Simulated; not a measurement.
# O8Mg2Na4B2, r2SCAN: a self-consistent calculation at fixed positions

Program: an electronic-structure code (development build), plane waves with its own PAW datasets. The cell is a slab in vacuum. It was generated, and needn't be a real material.

## Input

Lengths are in Å, energies in eV and positions fractional. Keys for the starting density, mixing and convergence are left out.

```yaml
crystal:
  lattice:
    - [7.286709, 0.0, 0.0]
    - [-0.024389, 6.987125, 0.0]
    - [0.0, 0.0, 15.746602]
  atoms:
    - { symbol: O, position: [0.334148, 0.715782, 0.138901] }
    - { symbol: O, position: [0.998156, 0.203982, 0.207839] }
    - { symbol: O, position: [0.342154, 0.262231, 0.20318] }
    - { symbol: O, position: [0.871432, 0.776545, 0.219431] }
    - { symbol: Mg, position: [0.898354, 0.001284, 0.146283] }
    - { symbol: Mg, position: [0.467133, 0.499407, 0.175456] }
    - { symbol: O, position: [0.080821, 0.937047, 0.067894] }
    - { symbol: O, position: [0.620543, 0.440651, 0.083526] }
    - { symbol: O, position: [0.098599, 0.565279, 0.037706] }
    - { symbol: O, position: [0.694926, 0.050832, 0.081084] }
    - { symbol: Na, position: [0.900715, 0.489821, 0.15054] }
    - { symbol: Na, position: [0.476708, 0.97946, 0.181393] }
    - { symbol: Na, position: [0.618884, 0.74813, 0.031907] }
    - { symbol: Na, position: [0.202224, 0.255693, 0.060178] }
    - { symbol: B, position: [0.648157, 0.250092, 0.023503] }
    - { symbol: B, position: [0.20993, 0.73752, 0.06105] }
kpoints:
  mp_grid: { grid: [3, 3, 1], shift: [0.5, 0.0, 0.0] }
magnetization:
  spin_polarized: false
scf:
  occupations: { method: fermi_dirac, width: 0.0801 }
  lower_state_search: "off"
hamiltonian:
  pseudopotentials: { kind: paw }
  xc: r2scan
basis:
  ecutwfc: 500
```

## Result

- Free energy: -14664.4214 eV per cell, -916.5263 eV per atom (its zero depends on the PAW datasets)
- Energy extrapolated to zero smearing: -14664.2473 eV per cell
- Valence electrons: 110
- k-points at the start of the run: 5
- Spin: not polarised

Electrons near each atom are the smooth valence density's integral over a sphere (radii in Å: O 0.95, Mg 1.40, Na 1.40, B 1.15). The spheres may overlap, only waves up to 11 Å⁻¹ are summed, and the values aren't ionic charges.

| Atom | Electrons |
|---|---|
| O 1 | 5.77 |
| O 2 | 5.41 |
| O 3 | 5.45 |
| O 4 | 5.42 |
| Mg 5 | 10.43 |
| Mg 6 | 9.77 |
| O 7 | 5.63 |
| O 8 | 5.69 |
| O 9 | 5.67 |
| O 10 | 5.67 |
| Na 11 | 8.41 |
| Na 12 | 8.41 |
| Na 13 | 8.26 |
| Na 14 | 8.28 |
| B 15 | 2.47 |
| B 16 | 3.46 |

Long-wave Fourier components of the smooth valence density, as its integral over the cell times exp(-iG·r), in electrons:

| h k l | d, Å | Re | Im |
|---|---|---|---|
| 0 0 1 | 15.747 | 71.3 | -70.0 |
| 0 0 2 | 7.873 | 0.68 | -73.5 |
| 1 0 0 | 7.287 | 0.42 | 1.94 |
| 0 1 0 | 6.987 | 0.53 | 0.98 |
| 1 0 1 | 6.613 | 1.22 | 0.82 |
| 1 0 -1 | 6.613 | -1.37 | 1.45 |
| 0 1 1 | 6.387 | -2.88 | 0.85 |
| 0 1 -1 | 6.387 | 0.79 | 4.72 |
| 1 0 2 | 5.348 | 1.91 | 0.01 |
| 1 0 -2 | 5.348 | -0.86 | -0.75 |
| 0 0 3 | 5.249 | -29.0 | -27.4 |
| 0 1 2 | 5.226 | -3.13 | 4.42 |
| 0 1 -2 | 5.226 | -2.90 | 6.08 |
| 1 -1 0 | 5.052 | 13.5 | 8.40 |

This state isn't known to be the ground state.
